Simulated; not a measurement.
# Y2Ag2C4, PBE: a self-consistent calculation at fixed positions

Program: an electronic-structure code (development build), plane waves with its own PAW datasets. The cell is a known structure type with other elements put in, at an estimated volume. It was generated, and needn't be a real material.

## Input

Lengths are in Å, energies in eV and positions fractional. Keys for the starting density, mixing and convergence are left out.

```yaml
crystal:
  lattice:
    - [3.526545, 0.0, 0.0]
    - [-1.763272, 3.05408, 0.0]
    - [0.0, 0.0, 12.473784]
  atoms:
    - { symbol: "Y", position: [0.0, 0.0, 0.0] }
    - { symbol: "Y", position: [0.0, 0.0, 0.5] }
    - { symbol: Ag, position: [0.3333, 0.6667, 0.25] }
    - { symbol: Ag, position: [0.6666, 0.3333, 0.75] }
    - { symbol: C, position: [0.3333, 0.6667, 0.0834] }
    - { symbol: C, position: [0.6666, 0.3333, 0.5834] }
    - { symbol: C, position: [0.3333, 0.6667, 0.4166] }
    - { symbol: C, position: [0.6667, 0.3334, 0.9166] }
kpoints:
  mp_grid: { grid: [6, 6, 2], shift: [0.0, 0.0, 0.5] }
magnetization:
  spin_polarized: false
scf:
  occupations: { method: fermi_dirac }
  lower_state_search: "off"
hamiltonian:
  pseudopotentials: { kind: paw }
  xc: pbe
basis:
  ecutwfc: 420
```

## Result

- Free energy: -23870.7699 eV per cell, -2983.8462 eV per atom (its zero depends on the PAW datasets)
- Energy extrapolated to zero smearing: -23870.6942 eV per cell
- Valence electrons: 76
- k-points at the start of the run: 36
- Spin: not polarised

Electrons near each atom are the smooth valence density's integral over a sphere (radii in Å: Y 1.40, Ag 1.40, C 1.06). The spheres may overlap, only waves up to 11 Å⁻¹ are summed, and the values aren't ionic charges.

| Atom | Electrons |
|---|---|
| Y 1 | 9.45 |
| Y 2 | 9.45 |
| Ag 3 | 18.12 |
| Ag 4 | 18.12 |
| C 5 | 3.60 |
| C 6 | 3.60 |
| C 7 | 3.60 |
| C 8 | 3.60 |

Long-wave Fourier components of the smooth valence density, as its integral over the cell times exp(-iG·r), in electrons:

| h k l | d, Å | Re | Im |
|---|---|---|---|
| 0 0 2 | 6.237 | -8.99 | 0.00 |
| 0 0 4 | 3.118 | 32.3 | 0.00 |
| 0 1 0 | 3.054 | -6.74 | 0.00 |
| 1 0 0 | 3.054 | -6.75 | 0.00 |
| 1 -1 0 | 3.054 | -6.75 | -0.01 |
| 0 1 1 | 2.966 | 25.5 | 0.00 |
| 0 1 -1 | 2.966 | -25.5 | 0.00 |
| 1 0 1 | 2.966 | -25.5 | -0.01 |
| 1 0 -1 | 2.966 | 25.5 | 0.01 |
| 1 -1 1 | 2.966 | 25.5 | 0.01 |
| 1 -1 -1 | 2.966 | -25.5 | -0.01 |
| 0 1 2 | 2.743 | 19.1 | 0.00 |
| 0 1 -2 | 2.743 | 19.1 | 0.00 |
| 1 0 2 | 2.743 | 19.1 | 0.00 |

This state isn't known to be the ground state.
